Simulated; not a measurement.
# Sn2Rb2La2, r2SCAN: a self-consistent calculation at fixed positions

Program: an electronic-structure code (development build), plane waves with its own PAW datasets. The cell is a known structure type with other elements put in, then strained and with its atoms displaced. It was generated, and needn't be a real material.

## Input

Lengths are in Å, energies in eV and positions fractional. Keys for the starting density, mixing and convergence are left out.

```yaml
crystal:
  lattice:
    - [2.642124, 4.58476, -0.02434]
    - [-2.678622, 4.605832, 0.015188]
    - [-0.068473, -0.009153, 9.164417]
  atoms:
    - { symbol: Sn, position: [0.333769, 0.337373, 0.451898] }
    - { symbol: Sn, position: [0.690836, 0.667618, 0.960738] }
    - { symbol: Rb, position: [0.329724, 0.33378, 0.984583] }
    - { symbol: Rb, position: [0.663419, 0.678764, 0.508368] }
    - { symbol: La, position: [0.024613, 0.024562, 0.254593] }
    - { symbol: La, position: [0.99707, 0.975213, 0.749175] }
kpoints:
  mp_grid: { grid: [4, 4, 2], shift: [0.5, 0.0, 0.0] }
magnetization:
  spin_polarized: false
scf:
  occupations: { method: fermi_dirac }
  lower_state_search: "off"
hamiltonian:
  pseudopotentials: { kind: paw }
  xc: r2scan
basis:
  ecutwfc: 500
```

## Result

- Free energy: -31161.9707 eV per cell, -5193.6618 eV per atom (its zero depends on the PAW datasets)
- Energy extrapolated to zero smearing: -31161.9247 eV per cell
- Valence electrons: 68
- k-points at the start of the run: 16
- Spin: not polarised

Electrons near each atom are the smooth valence density's integral over a sphere (radii in Å: Sn 1.40, Rb 1.40, La 1.40). The spheres may overlap, only waves up to 11 Å⁻¹ are summed, and the values aren't ionic charges.

| Atom | Electrons |
|---|---|
| Sn 1 | 12.31 |
| Sn 2 | 12.30 |
| Rb 3 | 7.60 |
| Rb 4 | 7.59 |
| La 5 | 8.07 |
| La 6 | 8.08 |

Long-wave Fourier components of the smooth valence density, as its integral over the cell times exp(-iG·r), in electrons:

| h k l | d, Å | Re | Im |
|---|---|---|---|
| 0 0 1 | 9.164 | -0.16 | 0.51 |
| 0 1 0 | 4.620 | -3.66 | 0.41 |
| 1 1 0 | 4.595 | -5.71 | 0.38 |
| 1 0 0 | 4.588 | -2.32 | -0.29 |
| 0 0 2 | 4.582 | 17.7 | 12.4 |
| 0 1 1 | 4.146 | -6.92 | 7.19 |
| 1 0 -1 | 4.126 | 7.19 | 7.87 |
| 1 1 -1 | 4.111 | -3.21 | -6.49 |
| 0 1 -1 | 4.106 | 6.10 | 7.25 |
| 1 1 1 | 4.104 | -0.02 | -7.25 |
| 1 0 1 | 4.080 | -4.48 | 8.38 |
| 0 1 2 | 3.273 | -18.7 | -3.83 |
| 1 0 -2 | 3.265 | -21.4 | 5.39 |
| 1 1 -2 | 3.248 | -19.3 | 5.91 |

This state isn't known to be the ground state.
